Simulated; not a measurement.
# GeLuAu, PBEsol: a self-consistent calculation at fixed positions

Program: an electronic-structure code (development build), plane waves with its own PAW datasets. The cell is a known structure type with other elements put in, at an estimated volume. It was generated, and needn't be a real material.

## Input

Lengths are in Å, energies in eV and positions fractional. Keys for the starting density, mixing and convergence are left out.

```yaml
crystal:
  lattice:
    - [0.0, 3.167291, 3.167291]
    - [3.167291, 0.0, 3.167291]
    - [3.167291, 3.167291, 0.0]
  atoms:
    - { symbol: Ge, position: [0.0, 0.0, 0.0] }
    - { symbol: Lu, position: [0.5, 0.5, 0.5] }
    - { symbol: Au, position: [0.25, 0.25, 0.25] }
kpoints:
  mp_grid: { grid: [5, 5, 5], shift: [0.0, 0.0, 0.0] }
magnetization:
  spin_polarized: false
scf:
  occupations: { method: cold, width: 0.0349 }
  lower_state_search: "off"
hamiltonian:
  pseudopotentials: { kind: paw }
  xc: pbesol
basis:
  ecutwfc: 420
```

## Result

- Free energy: -31874.2408 eV per cell, -10624.7469 eV per atom (its zero depends on the PAW datasets)
- Energy extrapolated to zero smearing: -31874.2408 eV per cell
- Valence electrons: 58
- k-points at the start of the run: 10
- Spin: not polarised

Electrons near each atom are the smooth valence density's integral over a sphere (radii in Å: Ge 1.40, Lu 1.40, Au 1.40). The spheres may overlap, only waves up to 11 Å⁻¹ are summed, and the values aren't ionic charges.

| Atom | Electrons |
|---|---|
| Ge 1 | 12.95 |
| Lu 2 | 23.11 |
| Au 3 | 18.14 |

Long-wave Fourier components of the smooth valence density, as the integral over the cell of the density times exp(-iG·r), in electrons:

| h k l | d, Å | Re | Im |
|---|---|---|---|
| 0 0 1 | 3.657 | -8.31 | -13.6 |
| 0 1 0 | 3.657 | -8.31 | -13.6 |
| 1 0 0 | 3.657 | -8.31 | -13.6 |
| 1 1 1 | 3.657 | -8.31 | 13.6 |
| 0 1 1 | 3.167 | 15.4 | 0.00 |
| 1 0 1 | 3.167 | 15.4 | 0.00 |
| 1 1 0 | 3.167 | 15.4 | 0.00 |
| 0 1 -1 | 2.240 | 30.2 | 0.00 |
| 1 0 -1 | 2.240 | 30.2 | 0.00 |
| 1 1 2 | 2.240 | 30.2 | 0.00 |
| 1 2 1 | 2.240 | 30.2 | 0.00 |
| 1 -1 0 | 2.240 | 30.2 | 0.00 |
| 2 1 1 | 2.240 | 30.2 | 0.00 |
| 0 1 2 | 1.910 | -4.96 | 6.34 |

This state isn't known to be the ground state.
